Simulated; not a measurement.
# Pb4S8In4, a composed functional: a self-consistent calculation at fixed positions

Program: an electronic-structure code (development build), plane waves with its own PAW datasets. The cell is a known structure type with other elements put in, then strained and with its atoms displaced. It was generated, and needn't be a real material.

## Input

Lengths are in Å, energies in eV and positions fractional. Keys for the starting density, mixing and convergence are left out.

```yaml
crystal:
  lattice:
    - [6.035425, -0.005934, 0.089998]
    - [-1.469942, 5.900894, -0.024328]
    - [-2.200936, -3.426777, 11.072218]
  atoms:
    - { symbol: Pb, position: [0.929518, 0.731471, 0.889328] }
    - { symbol: S, position: [0.125677, 0.906585, 0.183853] }
    - { symbol: In, position: [0.326973, 0.350628, 0.965451] }
    - { symbol: In, position: [0.143175, 0.584349, 0.22508] }
    - { symbol: In, position: [0.326997, 0.17263, 0.410417] }
    - { symbol: In, position: [0.17709, 0.418014, 0.657635] }
    - { symbol: S, position: [0.95939, 0.329762, 0.992765] }
    - { symbol: S, position: [0.005151, 0.207323, 0.433274] }
    - { symbol: Pb, position: [0.549532, 0.01242, 0.738265] }
    - { symbol: S, position: [0.506103, 0.562452, 0.192143] }
    - { symbol: Pb, position: [0.652411, 0.057973, 0.157125] }
    - { symbol: S, position: [0.074556, 0.100004, 0.728528] }
    - { symbol: S, position: [0.417737, 0.675008, 0.911944] }
    - { symbol: S, position: [0.530039, 0.431727, 0.630538] }
    - { symbol: Pb, position: [0.851335, 0.68042, 0.463374] }
    - { symbol: S, position: [0.343603, 0.83089, 0.446759] }
kpoints:
  mp_grid: { grid: [3, 3, 2], shift: [0.5, 0.0, 0.5] }
magnetization:
  spin_polarized: false
scf:
  occupations: { method: fermi_dirac }
  lower_state_search: "off"
hamiltonian:
  pseudopotentials: { kind: paw }
  xc: { exchange: { pbe: 0.9, b88: 0.1 }, correlation: lyp }
basis:
  ecutwfc: 420
```

## Result

- Free energy: -77193.1929 eV per cell, -4824.5746 eV per atom (its zero depends on the PAW datasets)
- Energy extrapolated to zero smearing: -77193.0596 eV per cell
- Valence electrons: 156
- k-points at the start of the run: 9
- Spin: not polarised

Electrons near each atom are the smooth valence density's integral over a sphere (radii in Å: Pb 1.40, S 1.32, In 1.40). The spheres may overlap, only waves up to 11 Å⁻¹ are summed, and the values aren't ionic charges.

| Atom | Electrons |
|---|---|
| Pb 1 | 11.80 |
| S 2 | 5.51 |
| In 3 | 11.84 |
| In 4 | 11.85 |
| In 5 | 12.02 |
| In 6 | 11.85 |
| S 7 | 5.40 |
| S 8 | 5.65 |
| Pb 9 | 11.80 |
| S 10 | 5.39 |
| Pb 11 | 11.79 |
| S 12 | 5.41 |
| S 13 | 5.48 |
| S 14 | 5.48 |
| Pb 15 | 11.80 |
| S 16 | 5.46 |

Long-wave Fourier components of the smooth valence density, as its integral over the cell times exp(-iG·r), in electrons:

| h k l | d, Å | Re | Im |
|---|---|---|---|
| 0 0 1 | 11.102 | -0.02 | 0.12 |
| 0 1 -1 | 5.759 | -8.42 | 4.45 |
| 1 0 0 | 5.677 | 1.92 | -20.6 |
| 1 0 -1 | 5.646 | -0.57 | 6.09 |
| 0 1 0 | 5.636 | -6.15 | -2.25 |
| 0 0 2 | 5.551 | -1.47 | 3.49 |
| 1 -1 0 | 4.771 | 2.95 | 3.61 |
| 0 1 -2 | 4.712 | -1.59 | -5.81 |
| 1 0 1 | 4.617 | -3.64 | 1.58 |
| 1 0 -2 | 4.567 | 2.94 | -7.17 |
| 0 1 1 | 4.516 | 1.74 | 1.34 |
| 1 -1 1 | 4.455 | -9.14 | 20.3 |
| 1 -1 -1 | 4.315 | 0.34 | 1.09 |
| 1 1 -1 | 3.727 | 9.85 | 25.1 |

This state isn't known to be the ground state.
